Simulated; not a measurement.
# TiCs2Cl6, r2SCAN: a self-consistent calculation at fixed positions

Program: an electronic-structure code (development build), plane waves with its own PAW datasets. The cell is strained, with displaced atoms. It was generated, and needn't be a real material.

## Input

Lengths are in Å, energies in eV and positions fractional. Keys for the starting density, mixing and convergence are left out.

```yaml
crystal:
  lattice:
    - [0.057716, 5.04671, 5.151707]
    - [5.102668, -0.00278, 5.212203]
    - [5.088147, 5.092685, 0.011741]
  atoms:
    - { symbol: Ti, position: [0.002923, 0.996177, 0.990601] }
    - { symbol: Cs, position: [0.257851, 0.246212, 0.24977] }
    - { symbol: Cs, position: [0.75298, 0.751524, 0.738544] }
    - { symbol: Cl, position: [0.761571, 0.236001, 0.231789] }
    - { symbol: Cl, position: [0.232099, 0.768747, 0.225734] }
    - { symbol: Cl, position: [0.236849, 0.773102, 0.771068] }
    - { symbol: Cl, position: [0.773178, 0.217013, 0.776435] }
    - { symbol: Cl, position: [0.22058, 0.233927, 0.77391] }
    - { symbol: Cl, position: [0.769559, 0.7683, 0.23142] }
kpoints:
  mp_grid: { grid: [3, 3, 3], shift: [0.0, 0.0, 0.0] }
magnetization:
  spin_polarized: false
scf:
  occupations: { method: gaussian, width: 0.0418 }
  lower_state_search: "off"
hamiltonian:
  pseudopotentials: { kind: paw }
  xc: r2scan
basis:
  ecutwfc: 500
```

## Result

- Free energy: -20396.6235 eV per cell, -2266.2915 eV per atom (its zero depends on the PAW datasets)
- Energy extrapolated to zero smearing: -20396.6235 eV per cell
- Valence electrons: 72
- k-points at the start of the run: 14
- Spin: not polarised

Electrons near each atom are the smooth valence density's integral over a sphere (radii in Å: Ti 1.40, Cs 1.40, Cl 1.28). The spheres may overlap, only waves up to 11 Å⁻¹ are summed, and the values aren't ionic charges.

| Atom | Electrons |
|---|---|
| Ti 1 | 11.08 |
| Cs 2 | 6.69 |
| Cs 3 | 6.69 |
| Cl 4 | 6.23 |
| Cl 5 | 6.25 |
| Cl 6 | 6.28 |
| Cl 7 | 6.28 |
| Cl 8 | 6.25 |
| Cl 9 | 6.24 |

Long-wave Fourier components of the smooth valence density, as the integral over the cell of the density times exp(-iG·r), in electrons:

| h k l | d, Å | Re | Im |
|---|---|---|---|
| 0 1 0 | 5.922 | 14.8 | 0.26 |
| 1 1 1 | 5.919 | 15.4 | 0.54 |
| 0 0 1 | 5.901 | 14.5 | 0.41 |
| 1 0 0 | 5.830 | 14.0 | -0.10 |
| 1 1 0 | 5.176 | 9.31 | 0.16 |
| 1 0 1 | 5.071 | 9.44 | 0.73 |
| 0 1 1 | 5.066 | 9.25 | 0.86 |
| 1 2 1 | 3.646 | 8.06 | 1.97 |
| 0 1 -1 | 3.640 | 8.21 | -1.22 |
| 2 1 1 | 3.605 | 8.01 | -0.42 |
| 1 1 2 | 3.599 | 8.07 | 1.54 |
| 1 0 -1 | 3.595 | 7.89 | -1.82 |
| 1 -1 0 | 3.569 | 7.89 | -0.13 |
| 1 2 0 | 3.127 | 7.07 | 0.22 |

This state isn't known to be the ground state.
